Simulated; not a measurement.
# Pt3La3Mg3, r2SCAN: a self-consistent calculation at fixed positions

Program: an electronic-structure code (development build), plane waves with its own PAW datasets. The cell is a slab in vacuum. It was generated, and needn't be a real material.

## Input

Lengths are in Å, energies in eV and positions fractional. Keys for the starting density, mixing and convergence are left out.

```yaml
crystal:
  lattice:
    - [7.523597, 0.0, 0.0]
    - [-0.004624, 4.257771, 0.0]
    - [0.0, 0.0, 22.14459993]
  atoms:
    - { symbol: Pt, position: [0.942299, 0.03616, 0.39100758] }
    - { symbol: La, position: [0.731067, 0.004767, 0.50661905] }
    - { symbol: La, position: [0.233517, 0.017029, 0.55886181] }
    - { symbol: La, position: [0.361365, 0.99569, 0.38384076] }
    - { symbol: Mg, position: [0.556185, 0.530129, 0.61615924] }
    - { symbol: Mg, position: [0.045507, 0.551549, 0.45452134] }
    - { symbol: Mg, position: [0.697485, 0.513535, 0.38712937] }
    - { symbol: Pt, position: [0.91955, 0.527452, 0.57350845] }
    - { symbol: Pt, position: [0.424482, 0.561481, 0.47690482] }
kpoints:
  mp_grid: { grid: [3, 4, 1], shift: [0.0, 0.0, 0.0] }
magnetization:
  spin_polarized: false
scf:
  occupations: { method: fermi_dirac, width: 0.0625 }
  lower_state_search: "off"
hamiltonian:
  pseudopotentials: { kind: paw }
  xc: r2scan
efield:
  axis: 3
  dipole_correction: true
  amplitude: -0.244
basis:
  ecutwfc: 500
```

## Result

- Free energy: -62187.4028 eV per cell, -6909.7114 eV per atom (its zero depends on the PAW datasets)
- Energy extrapolated to zero smearing: -62187.3578 eV per cell
- Valence electrons: 117
- k-points at the start of the run: 7
- Spin: not polarised

Electrons near each atom are the smooth valence density's integral over a sphere (radii in Å: Pt 1.40, La 1.40, Mg 1.40). The spheres may overlap, only waves up to 11 Å⁻¹ are summed, and the values aren't ionic charges.

| Atom | Electrons |
|---|---|
| Pt 1 | 16.97 |
| La 2 | 8.24 |
| La 3 | 8.15 |
| La 4 | 8.20 |
| Mg 5 | 8.78 |
| Mg 6 | 9.10 |
| Mg 7 | 8.97 |
| Pt 8 | 16.98 |
| Pt 9 | 17.04 |

Long-wave Fourier components of the smooth valence density, as the integral over the cell of the density times exp(-iG·r), in electrons:

| h k l | d, Å | Re | Im |
|---|---|---|---|
| 0 0 1 | 22.145 | -101 | -11.3 |
| 0 0 2 | 11.072 | 59.8 | 15.7 |
| 1 0 0 | 7.524 | 6.65 | 8.94 |
| 0 0 3 | 7.381 | -14.1 | -11.0 |
| 1 0 1 | 7.124 | -5.42 | -9.75 |
| 1 0 -1 | 7.124 | -5.93 | -2.80 |
| 1 0 2 | 6.223 | 2.78 | 3.34 |
| 1 0 -2 | 6.223 | 2.36 | -4.20 |
| 0 0 4 | 5.536 | -17.9 | 1.27 |
| 1 0 3 | 5.269 | 0.90 | 8.17 |
| 1 0 -3 | 5.269 | 4.53 | 7.59 |
| 1 0 4 | 4.459 | -4.94 | -19.6 |
| 1 0 -4 | 4.459 | -13.9 | -5.31 |
| 0 0 5 | 4.429 | 27.4 | 6.88 |

This state isn't known to be the ground state.
